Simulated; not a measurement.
# O8Ag6As2, PBE: a self-consistent calculation at fixed positions

Program: an electronic-structure code (development build), plane waves with its own PAW datasets. The cell is disordered. It was generated, and needn't be a real material.

## Input

Lengths are in Å, energies in eV and positions fractional. Keys for the starting density, mixing and convergence are left out.

```yaml
crystal:
  lattice:
    - [5.165263, -0.589502, 0.531401]
    - [0.196625, 7.008413, 1.299025]
    - [0.365479, 0.267496, 6.765349]
  atoms:
    - { symbol: O, position: [0.079047, 0.202913, 0.028913] }
    - { symbol: O, position: [0.555977, 0.85084, 0.623409] }
    - { symbol: O, position: [0.908687, 0.427128, 0.631674] }
    - { symbol: O, position: [0.330702, 0.856016, 0.945798] }
    - { symbol: O, position: [0.037932, 0.464967, 0.006116] }
    - { symbol: O, position: [0.346235, 0.234501, 0.508039] }
    - { symbol: O, position: [0.239838, 0.098948, 0.820499] }
    - { symbol: O, position: [0.64459, 0.472243, 0.257924] }
    - { symbol: Ag, position: [0.473842, 0.173622, 0.178731] }
    - { symbol: Ag, position: [0.64247, 0.563013, 0.895506] }
    - { symbol: Ag, position: [0.368813, 0.552865, 0.561737] }
    - { symbol: Ag, position: [0.719101, 0.081333, 0.801463] }
    - { symbol: Ag, position: [0.054186, 0.665018, 0.249492] }
    - { symbol: Ag, position: [0.940641, 0.237412, 0.370015] }
    - { symbol: As, position: [0.094464, 0.87883, 0.548504] }
    - { symbol: As, position: [0.588589, 0.796368, 0.182054] }
kpoints:
  mp_grid: { grid: [4, 3, 3], shift: [0.0, 0.5, 0.0] }
magnetization:
  spin_polarized: false
scf:
  occupations: { method: fermi_dirac }
  lower_state_search: "off"
hamiltonian:
  pseudopotentials: { kind: paw }
  xc: pbe
basis:
  ecutwfc: 420
```

## Result

- Free energy: -59766.1531 eV per cell, -3735.3846 eV per atom (its zero depends on the PAW datasets)
- Energy extrapolated to zero smearing: -59765.9753 eV per cell
- Valence electrons: 192
- k-points at the start of the run: 19
- Spin: not polarised

Electrons near each atom are the smooth valence density's integral over a sphere (radii in Å: O 0.95, Ag 1.40, As 1.40). The spheres may overlap, only waves up to 11 Å⁻¹ are summed, and the values aren't ionic charges.

| Atom | Electrons |
|---|---|
| O 1 | 5.28 |
| O 2 | 5.34 |
| O 3 | 5.34 |
| O 4 | 5.34 |
| O 5 | 5.30 |
| O 6 | 5.32 |
| O 7 | 5.24 |
| O 8 | 5.40 |
| Ag 9 | 17.89 |
| Ag 10 | 17.84 |
| Ag 11 | 17.88 |
| Ag 12 | 17.82 |
| Ag 13 | 17.93 |
| Ag 14 | 17.88 |
| As 15 | 13.45 |
| As 16 | 13.71 |

Long-wave Fourier components of the smooth valence density, as the integral over the cell of the density times exp(-iG·r), in electrons:

| h k l | d, Å | Re | Im |
|---|---|---|---|
| 0 1 0 | 6.916 | -5.65 | -1.59 |
| 0 0 1 | 6.516 | -3.37 | -11.6 |
| 0 1 1 | 5.421 | 1.78 | 6.96 |
| 1 0 0 | 5.139 | -9.41 | 4.91 |
| 1 0 1 | 4.415 | -24.4 | 9.30 |
| 1 -1 0 | 4.343 | -8.77 | 6.16 |
| 0 1 -1 | 4.268 | 5.86 | -7.48 |
| 1 1 0 | 3.937 | 4.99 | -7.49 |
| 1 1 1 | 3.848 | -19.1 | 6.72 |
| 1 0 -1 | 3.739 | -10.8 | 27.8 |
| 1 -1 -1 | 3.621 | 9.88 | -21.7 |
| 1 -1 1 | 3.606 | -14.4 | 0.09 |
| 0 2 0 | 3.458 | -6.74 | -30.4 |
| 0 2 1 | 3.404 | 1.58 | 28.6 |

This state isn't known to be the ground state.
